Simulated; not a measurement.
# As4Zn2, PBE0: a self-consistent calculation at fixed positions

Program: an electronic-structure code (development build), plane waves with its own PAW datasets. The cell is a known structure type with other elements put in, at an estimated volume. It was generated, and needn't be a real material.

## Input

Lengths are in Å, energies in eV and positions fractional. Keys for the starting density, mixing and convergence are left out.

```yaml
crystal:
  lattice:
    - [3.774736, 0.0, 0.0]
    - [0.0, 3.774736, 0.0]
    - [0.0, 0.0, 7.73117]
  atoms:
    - { symbol: As, position: [0.0, 0.5, 0.33] }
    - { symbol: As, position: [0.5, 0.0, 0.67] }
    - { symbol: As, position: [0.0, 0.0, 0.0] }
    - { symbol: As, position: [0.5, 0.5, 0.0] }
    - { symbol: Zn, position: [0.0, 0.5, 0.735] }
    - { symbol: Zn, position: [0.5, 0.0, 0.265] }
kpoints:
  mp_grid: { grid: [3, 3, 2], shift: [0, 0, 0] }
magnetization:
  spin_polarized: false
scf:
  occupations: { method: fermi_dirac }
hamiltonian:
  pseudopotentials: { kind: paw }
  xc: pbe0
basis:
  ecutwfc: 420
```

## Result

The hybrid ran on the mesh above. Its free energy and density were then corrected to a 5×5×3 mesh, by adding the change that a PBE run showed between the two meshes.

- Free energy: -26063.8984 eV per cell, -4343.9831 eV per atom (its zero depends on the PAW datasets)
- Valence electrons: 84
- k-points at the start of the run: 6
- Spin: not polarised

Electrons near each atom are the smooth valence density's integral over a sphere (radii in Å: As 1.40, Zn 1.40). The spheres may overlap, only waves up to 11 Å⁻¹ are summed, and the values aren't ionic charges.

| Atom | Electrons |
|---|---|
| As 1 | 13.86 |
| As 2 | 13.86 |
| As 3 | 14.03 |
| As 4 | 14.03 |
| Zn 5 | 11.21 |
| Zn 6 | 11.21 |

Long-wave Fourier components of the smooth valence density, as its integral over the cell times exp(-iG·r), in electrons:

| h k l | d, Å | Re | Im |
|---|---|---|---|
| 0 0 1 | 7.731 | 12.3 | 0.00 |
| 0 0 2 | 3.866 | -7.97 | 0.00 |
| 0 1 1 | 3.392 | 0.00 | 1.09 |
| 0 1 -1 | 3.392 | 0.00 | -1.09 |
| 1 0 1 | 3.392 | 0.00 | -1.09 |
| 1 0 -1 | 3.392 | 0.00 | 1.09 |
| 0 1 2 | 2.701 | 0.00 | -12.7 |
| 0 1 -2 | 2.701 | 0.00 | 12.7 |
| 1 0 2 | 2.701 | 0.00 | 12.7 |
| 1 0 -2 | 2.701 | 0.00 | -12.7 |
| 1 1 0 | 2.669 | -15.7 | 0.00 |
| 1 -1 0 | 2.669 | -15.7 | 0.00 |
| 0 0 3 | 2.577 | 40.1 | 0.00 |
| 1 1 1 | 2.523 | 27.4 | 0.00 |

This state isn't known to be the ground state.
